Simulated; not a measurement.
# NaBiF3, PBEsol with spin-orbit coupling: a self-consistent calculation at fixed positions

Program: an electronic-structure code (development build), plane waves with its own PAW datasets. The cell is a known structure type with other elements put in, at an estimated volume, with no exact symmetry. It was generated, and needn't be a real material.

## Input

Lengths are in Å, energies in eV and positions fractional. Keys for the starting density, mixing and convergence are left out.

```yaml
crystal:
  lattice:
    - [4.03383345, 0.00762301, -0.06728847]
    - [0.00762301, 4.00202173, 0.02270597]
    - [-0.06728847, 0.02270597, 3.96073284]
  atoms:
    - { symbol: Na, position: [0.497154, 0.484716, 0.494701] }
    - { symbol: Bi, position: [0.985509, 0.056333, 0.042402] }
    - { symbol: F, position: [0.543241, 0.978601, 0.015304] }
    - { symbol: F, position: [0.977666, 0.521875, 0.971591] }
    - { symbol: F, position: [0.016704, 0.011241, 0.538924] }
kpoints:
  mp_grid: { grid: [5, 5, 5], shift: [0.5, 0.5, 0.5] }
magnetization:
  noncollinear: true
  spin_orbit: true
scf:
  occupations: { method: fermi_dirac, width: 0.0712 }
hamiltonian:
  pseudopotentials: { kind: paw_fr }
  xc: pbesol
basis:
  ecutwfc: 420
```

## Result

- Free energy: -16154.4017 eV per cell, -3230.8803 eV per atom (its zero depends on the PAW datasets)
- Energy extrapolated to zero smearing: -16154.3835 eV per cell
- Valence electrons: 45
- k-points at the start of the run: 63
- Spin: spinor wavefunctions, with every site's spin moment under 0.01 μB

Electrons near each atom are the smooth valence density's integral over a sphere (radii in Å: Na 1.40, Bi 1.40, F 0.96). The spheres may overlap, only waves up to 11 Å⁻¹ are summed, and the values aren't ionic charges.

| Atom | Electrons |
|---|---|
| Na 1 | 8.32 |
| Bi 2 | 14.06 |
| F 3 | 6.90 |
| F 4 | 6.88 |
| F 5 | 6.88 |

Long-wave Fourier components of the smooth valence density, as its integral over the cell times exp(-iG·r), in electrons:

| h k l | d, Å | Re | Im |
|---|---|---|---|
| 1 0 0 | 4.032 | 8.97 | 2.55 |
| 0 1 0 | 4.002 | 8.21 | -2.98 |
| 0 0 1 | 3.959 | 8.48 | -0.96 |
| 1 0 -1 | 2.874 | 8.42 | 2.47 |
| 1 1 0 | 2.846 | 8.33 | -1.49 |
| 1 -1 0 | 2.835 | 8.55 | 3.06 |
| 0 1 1 | 2.831 | 7.43 | -1.86 |
| 0 1 -1 | 2.798 | 8.73 | 1.72 |
| 1 0 1 | 2.779 | 8.72 | 4.27 |
| 1 -1 -1 | 2.340 | -14.9 | 4.41 |
| 1 1 -1 | 2.328 | -13.8 | 0.20 |
| 1 1 1 | 2.294 | -14.0 | -1.66 |
| 1 -1 1 | 2.271 | -12.6 | 2.60 |
| 2 0 0 | 2.016 | 21.1 | -0.88 |

This state isn't known to be the ground state.
